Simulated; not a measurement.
# Tb2Cr2O8, r2SCAN: a self-consistent calculation at fixed positions

Program: an electronic-structure code (development build), plane waves with its own PAW datasets. The cell is a slab in vacuum. It was generated, and needn't be a real material.

## Input

Lengths are in Å, energies in eV and positions fractional. Keys for the starting density, mixing and convergence are left out.

```yaml
crystal:
  lattice:
    - [5.752331, 0.0, 0.0]
    - [-1.115437, -9.452559, 0.0]
    - [0.0, 0.0, 19.50713692]
  atoms:
    - { symbol: Tb, position: [0.032734, 0.956097, 0.44273443] }
    - { symbol: Tb, position: [0.877889, 0.340386, 0.47572644] }
    - { symbol: Cr, position: [0.712479, 0.711806, 0.51402742] }
    - { symbol: Cr, position: [0.545382, 0.106319, 0.54891622] }
    - { symbol: O, position: [0.485102, 0.734339, 0.56426204] }
    - { symbol: O, position: [0.311757, 0.00875, 0.52239296] }
    - { symbol: O, position: [0.716468, 0.544998, 0.51108899] }
    - { symbol: O, position: [0.210813, 0.504306, 0.48093107] }
    - { symbol: O, position: [0.783059, 0.088721, 0.49854308] }
    - { symbol: O, position: [0.693363, 0.795836, 0.43573796] }
    - { symbol: O, position: [0.549057, 0.277299, 0.54837831] }
    - { symbol: O, position: [0.956734, 0.812584, 0.53975311] }
kpoints:
  mp_grid: { grid: [3, 2, 1], shift: [0.0, 0.5, 0.0] }
magnetization:
  spin_polarized: false
scf:
  occupations: { method: gaussian, width: 0.1354 }
hamiltonian:
  pseudopotentials: { kind: paw }
  xc: r2scan
efield:
  axis: 3
  dipole_correction: true
  amplitude: 0.251
basis:
  ecutwfc: 500
```

## Result

- Free energy: -31214.6798 eV per cell, -2601.2233 eV per atom (its zero depends on the PAW datasets)
- Energy extrapolated to zero smearing: -31214.6327 eV per cell
- Valence electrons: 114
- k-points at the start of the run: 3
- Spin: not polarised

Electrons near each atom are the smooth valence density's integral over a sphere (radii in Å: Tb 1.40, Cr 1.40, O 0.95). The spheres may overlap, only waves up to 11 Å⁻¹ are summed, and the values aren't ionic charges.

| Atom | Electrons |
|---|---|
| Tb 1 | 16.82 |
| Tb 2 | 16.72 |
| Cr 3 | 16.50 |
| Cr 4 | 15.72 |
| O 5 | 5.56 |
| O 6 | 5.76 |
| O 7 | 5.77 |
| O 8 | 5.36 |
| O 9 | 5.76 |
| O 10 | 5.67 |
| O 11 | 5.70 |
| O 12 | 5.67 |

Long-wave Fourier components of the smooth valence density, as its integral over the cell times exp(-iG·r), in electrons:

| h k l | d, Å | Re | Im |
|---|---|---|---|
| 0 0 1 | 19.507 | -109 | -0.09 |
| 0 0 2 | 9.754 | 95.6 | -0.18 |
| 0 1 0 | 9.453 | 15.9 | 4.53 |
| 0 1 1 | 8.507 | -13.3 | -4.90 |
| 0 1 -1 | 8.507 | -15.3 | -2.76 |
| 0 1 2 | 6.788 | 8.20 | 3.49 |
| 0 1 -2 | 6.788 | 11.3 | 0.37 |
| 0 0 3 | 6.502 | -76.1 | 0.97 |
| 1 0 0 | 5.713 | 4.10 | 30.9 |
| 1 0 1 | 5.482 | -4.46 | -43.0 |
| 1 0 -1 | 5.482 | -3.90 | -17.2 |
| 0 1 3 | 5.357 | -2.03 | -0.44 |
| 0 1 -3 | 5.357 | -4.55 | 1.71 |
| 1 -1 0 | 5.164 | 4.21 | -8.07 |

This state isn't known to be the ground state.
